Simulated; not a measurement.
# PbS, r2SCAN: a self-consistent calculation at fixed positions

Program: an electronic-structure code (development build), plane waves with its own PAW datasets. The cell matches entry 9013403 of the Crystallography Open Database, at 0.992 times its volume per atom.

## Input

Lengths are in Å, energies in eV and positions fractional. Keys for the starting density, mixing and convergence are left out.

```yaml
crystal:
  lattice:
    - [0.0, 2.9577284, 2.9577284]
    - [2.9577284, 0.0, 2.9577284]
    - [2.9577284, 2.9577284, 0.0]
  atoms:
    - { symbol: Pb, position: [0.0, 0.0, 0.0] }
    - { symbol: S, position: [0.5, 0.5, 0.5] }
kpoints:
  mp_grid: { grid: [5, 5, 5], shift: [0.0, 0.0, 0.0] }
magnetization:
  spin_polarized: false
scf:
  occupations: { method: cold, width: 0.0943 }
  lower_state_search: "off"
hamiltonian:
  pseudopotentials: { kind: paw }
  xc: r2scan
basis:
  ecutwfc: 500
```

## Result

- Free energy: -12828.0033 eV per cell, -6414.0017 eV per atom (its zero depends on the PAW datasets)
- Energy extrapolated to zero smearing: -12828.0033 eV per cell
- Valence electrons: 20
- k-points at the start of the run: 10
- Spin: not polarised

Electrons near each atom are the smooth valence density's integral over a sphere (radii in Å: Pb 1.40, S 1.32). The spheres may overlap, only waves up to 11 Å⁻¹ are summed, and the values aren't ionic charges.

| Atom | Electrons |
|---|---|
| Pb 1 | 11.86 |
| S 2 | 5.28 |

Long-wave Fourier components of the smooth valence density, as its integral over the cell times exp(-iG·r), in electrons:

| h k l | d, Å | Re | Im |
|---|---|---|---|
| 0 0 1 | 3.415 | 5.16 | 0.00 |
| 0 1 0 | 3.415 | 5.16 | 0.00 |
| 1 0 0 | 3.415 | 5.16 | 0.00 |
| 1 1 1 | 3.415 | 5.16 | 0.00 |
| 0 1 1 | 2.958 | 9.96 | 0.00 |
| 1 0 1 | 2.958 | 9.96 | 0.00 |
| 1 1 0 | 2.958 | 9.96 | 0.00 |
| 0 1 -1 | 2.091 | 5.59 | 0.00 |
| 1 0 -1 | 2.091 | 5.59 | 0.00 |
| 1 1 2 | 2.091 | 5.59 | 0.00 |
| 1 2 1 | 2.091 | 5.59 | 0.00 |
| 1 -1 0 | 2.091 | 5.59 | 0.00 |
| 2 1 1 | 2.091 | 5.59 | 0.00 |
| 0 1 2 | 1.784 | 3.12 | 0.00 |

This state isn't known to be the ground state.
